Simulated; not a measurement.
# Na6O5Pb, r2SCAN: a self-consistent calculation at fixed positions

Program: an electronic-structure code (development build), plane waves with its own PAW datasets. The cell is strained, with displaced atoms. It was generated, and needn't be a real material.

## Input

Lengths are in Å, energies in eV and positions fractional. Keys for the starting density, mixing and convergence are left out.

```yaml
crystal:
  lattice:
    - [0.02987, -0.12553, 5.412733]
    - [3.80657, -3.796629, 2.814362]
    - [3.849792, 3.86972, -2.772845]
  atoms:
    - { symbol: Na, position: [0.287664, 0.005878, 0.584375] }
    - { symbol: Na, position: [0.301216, 0.399244, 0.006154] }
    - { symbol: Na, position: [0.709023, 0.99955, 0.428398] }
    - { symbol: Na, position: [0.693471, 0.588812, 0.987844] }
    - { symbol: O, position: [0.996169, 0.267457, 0.277706] }
    - { symbol: O, position: [0.269845, 0.726488, 0.262306] }
    - { symbol: O, position: [0.007125, 0.723743, 0.728781] }
    - { symbol: O, position: [0.709431, 0.273292, 0.721603] }
    - { symbol: O, position: [0.453058, 0.993799, 0.015397] }
    - { symbol: Na, position: [0.741691, 0.510034, 0.499133] }
    - { symbol: Na, position: [0.254801, 0.497882, 0.502346] }
    - { symbol: Pb, position: [0.066074, 0.994907, 0.995978] }
kpoints:
  mp_grid: { grid: [4, 4, 4], shift: [0.0, 0.0, 0.5] }
magnetization:
  spin_polarized: false
scf:
  occupations: { method: fermi_dirac, width: 0.0108 }
  lower_state_search: "off"
hamiltonian:
  pseudopotentials: { kind: paw }
  xc: r2scan
basis:
  ecutwfc: 500
```

## Result

- Free energy: -23698.3189 eV per cell, -1974.8599 eV per atom (its zero depends on the PAW datasets)
- Energy extrapolated to zero smearing: -23698.3189 eV per cell
- Valence electrons: 98
- k-points at the start of the run: 32
- Spin: not polarised

Electrons near each atom are the smooth valence density's integral over a sphere (radii in Å: Na 1.40, O 0.95, Pb 1.40). The spheres may overlap, only waves up to 11 Å⁻¹ are summed, and the values aren't ionic charges.

| Atom | Electrons |
|---|---|
| Na 1 | 8.50 |
| Na 2 | 8.53 |
| Na 3 | 8.59 |
| Na 4 | 8.54 |
| O 5 | 5.68 |
| O 6 | 5.71 |
| O 7 | 5.71 |
| O 8 | 5.71 |
| O 9 | 5.72 |
| Na 10 | 8.72 |
| Na 11 | 8.78 |
| Pb 12 | 12.42 |

Long-wave Fourier components of the smooth valence density, as the integral over the cell of the density times exp(-iG·r), in electrons:

| h k l | d, Å | Re | Im |
|---|---|---|---|
| 0 0 1 | 5.423 | -0.50 | 0.57 |
| 0 1 0 | 5.317 | 0.31 | 0.15 |
| 1 1 -1 | 4.493 | 6.40 | -6.18 |
| 1 1 0 | 4.441 | 6.14 | -5.00 |
| 1 0 -1 | 4.393 | 5.46 | -6.34 |
| 1 0 0 | 4.300 | 3.34 | -5.90 |
| 0 1 1 | 3.828 | 4.19 | 0.28 |
| 0 1 -1 | 3.767 | 4.66 | 0.97 |
| 1 1 -2 | 2.931 | -4.61 | -4.59 |
| 1 0 -2 | 2.917 | -1.20 | -4.76 |
| 1 2 -1 | 2.912 | 0.09 | -4.17 |
| 1 2 0 | 2.911 | -0.67 | -3.62 |
| 1 1 1 | 2.888 | -1.75 | -4.33 |
| 1 0 1 | 2.836 | -2.97 | -4.92 |

This state isn't known to be the ground state.
